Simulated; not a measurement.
# Ba2BiSbO6, PBE: a self-consistent calculation at fixed positions

Program: an electronic-structure code (development build), plane waves with its own PAW datasets. The cell matches entry 2100575 of the Crystallography Open Database, at 1.020 times its volume per atom.

## Input

Lengths are in Å, energies in eV and positions fractional. Keys for the starting density, mixing and convergence are left out.

```yaml
crystal:
  lattice:
    - [-4.317569, 4.31759, 0.0]
    - [4.317569, 0.0, 4.31759]
    - [4.317569, 4.31759, 0.0]
  atoms:
    - { symbol: Ba, position: [0.25, 0.5, 0.25] }
    - { symbol: Ba, position: [0.75, 0.5, 0.75] }
    - { symbol: Bi, position: [0.0, 0.0, 0.0] }
    - { symbol: Sb, position: [0.5, 0.0, 0.5] }
    - { symbol: O, position: [0.73129, 0.0, 0.26871] }
    - { symbol: O, position: [0.26871, 0.0, 0.26871] }
    - { symbol: O, position: [0.26871, 0.0, 0.73129] }
    - { symbol: O, position: [0.73129, 0.0, 0.73129] }
    - { symbol: O, position: [0.26871, 0.53742, 0.73129] }
    - { symbol: O, position: [0.73129, 0.46258, 0.26871] }
kpoints:
  mp_grid: { grid: [4, 4, 4], shift: [0.0, 0.0, 0.0] }
magnetization:
  spin_polarized: false
scf:
  occupations: { method: fermi_dirac }
  lower_state_search: "off"
hamiltonian:
  pseudopotentials: { kind: paw }
  xc: pbe
basis:
  ecutwfc: 420
```

## Result

- Free energy: -34189.8707 eV per cell, -3418.9871 eV per atom (its zero depends on the PAW datasets)
- Energy extrapolated to zero smearing: -34189.8707 eV per cell
- Valence electrons: 86
- k-points at the start of the run: 8
- Spin: not polarised

Electrons near each atom are the smooth valence density's integral over a sphere (radii in Å: Ba 1.40, Bi 1.40, Sb 1.40, O 0.95). The spheres may overlap, only waves up to 11 Å⁻¹ are summed, and the values aren't ionic charges.

| Atom | Electrons |
|---|---|
| Ba 1 | 7.34 |
| Ba 2 | 7.34 |
| Bi 3 | 12.70 |
| Sb 4 | 13.91 |
| O 5 | 5.68 |
| O 6 | 5.68 |
| O 7 | 5.68 |
| O 8 | 5.68 |
| O 9 | 5.68 |
| O 10 | 5.68 |

Long-wave Fourier components of the smooth valence density, as its integral over the cell times exp(-iG·r), in electrons:

| h k l | d, Å | Re | Im |
|---|---|---|---|
| 0 0 1 | 4.986 | -4.31 | 0.00 |
| 0 1 1 | 4.986 | -4.31 | 0.00 |
| 1 0 0 | 4.986 | -4.31 | 0.00 |
| 1 -1 0 | 4.986 | -4.31 | 0.00 |
| 0 1 0 | 4.318 | 21.1 | 0.00 |
| 1 0 1 | 4.318 | 21.1 | 0.00 |
| 1 -1 -1 | 4.318 | 21.1 | 0.00 |
| 0 1 2 | 3.053 | 15.1 | 0.00 |
| 1 0 -1 | 3.053 | 15.1 | 0.00 |
| 1 1 1 | 3.053 | 15.1 | 0.00 |
| 1 -2 -1 | 3.053 | 15.1 | 0.00 |
| 1 -1 1 | 3.053 | 15.1 | 0.00 |
| 2 -1 0 | 3.053 | 15.1 | 0.00 |
| 0 1 -1 | 2.604 | -0.13 | 0.00 |

This state isn't known to be the ground state.
